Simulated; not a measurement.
# C8K4Au4, r2SCAN: a self-consistent calculation at fixed positions

Program: an electronic-structure code (development build), plane waves with its own PAW datasets. The cell is a slab in vacuum. It was generated, and needn't be a real material.

## Input

Lengths are in Å, energies in eV and positions fractional. Keys for the starting density, mixing and convergence are left out.

```yaml
crystal:
  lattice:
    - [4.989103, 0.0, 0.0]
    - [-0.012122, 7.736573, 0.0]
    - [0.0, 0.0, 25.12781423]
  atoms:
    - { symbol: C, position: [0.492344, 0.493656, 0.38752287] }
    - { symbol: C, position: [0.495259, 0.490189, 0.58432008] }
    - { symbol: C, position: [0.118059, 0.996857, 0.46265743] }
    - { symbol: C, position: [0.116017, 0.987953, 0.6607358] }
    - { symbol: C, position: [0.493994, 0.492471, 0.33827057] }
    - { symbol: C, position: [0.488474, 0.497158, 0.53705813] }
    - { symbol: C, position: [0.867893, 0.995356, 0.46107178] }
    - { symbol: C, position: [0.868844, 0.994484, 0.65916865] }
    - { symbol: K, position: [0.002858, 0.247299, 0.36328793] }
    - { symbol: K, position: [0.991606, 0.239742, 0.56089531] }
    - { symbol: K, position: [0.988124, 0.74398, 0.36177088] }
    - { symbol: K, position: [0.987913, 0.741457, 0.56000112] }
    - { symbol: Au, position: [0.488293, 0.99319, 0.46127528] }
    - { symbol: Au, position: [0.478509, 0.988233, 0.66172943] }
    - { symbol: Au, position: [0.501683, 0.492633, 0.46082587] }
    - { symbol: Au, position: [0.488095, 0.487492, 0.65887958] }
kpoints:
  mp_grid: { grid: [4, 3, 1], shift: [0.5, 0.5, 0.0] }
magnetization:
  spin_polarized: false
scf:
  occupations: { method: gaussian, width: 0.0387 }
  lower_state_search: "off"
hamiltonian:
  pseudopotentials: { kind: paw }
  xc: r2scan
efield:
  axis: 3
  dipole_correction: true
basis:
  ecutwfc: 500
```

## Result

- Free energy: -60829.2603 eV per cell, -3801.8288 eV per atom (its zero depends on the PAW datasets)
- Energy extrapolated to zero smearing: -60829.2603 eV per cell
- Valence electrons: 144
- k-points at the start of the run: 6
- Spin: not polarised

Electrons near each atom are the smooth valence density's integral over a sphere (radii in Å: C 1.06, K 1.40, Au 1.40). The spheres may overlap, only waves up to 11 Å⁻¹ are summed, and the values aren't ionic charges.

| Atom | Electrons |
|---|---|
| C 1 | 4.57 |
| C 2 | 4.58 |
| C 3 | 4.51 |
| C 4 | 4.59 |
| C 5 | 4.16 |
| C 6 | 4.58 |
| C 7 | 4.45 |
| C 8 | 4.41 |
| K 9 | 7.79 |
| K 10 | 7.80 |
| K 11 | 7.79 |
| K 12 | 7.80 |
| Au 13 | 18.40 |
| Au 14 | 18.39 |
| Au 15 | 18.39 |
| Au 16 | 17.89 |

Long-wave Fourier components of the smooth valence density, as the integral over the cell of the density times exp(-iG·r), in electrons:

| h k l | d, Å | Re | Im |
|---|---|---|---|
| 0 0 1 | 25.128 | -109 | 17.7 |
| 0 0 2 | 12.564 | 34.3 | -12.1 |
| 0 0 3 | 8.376 | 20.6 | -14.8 |
| 0 1 0 | 7.737 | -0.11 | -0.17 |
| 0 1 1 | 7.394 | 0.34 | 8.68 |
| 0 1 -1 | 7.394 | 1.03 | -8.22 |
| 0 1 2 | 6.588 | -0.68 | -6.03 |
| 0 1 -2 | 6.588 | -1.26 | 5.49 |
| 0 0 4 | 6.282 | -21.9 | 38.2 |
| 0 1 3 | 5.683 | -1.17 | -7.10 |
| 0 1 -3 | 5.683 | -1.39 | 7.15 |
| 0 0 5 | 5.026 | -11.8 | -37.5 |
| 1 0 0 | 4.989 | -39.3 | -3.19 |
| 1 0 1 | 4.894 | 31.0 | -16.3 |

This state isn't known to be the ground state.
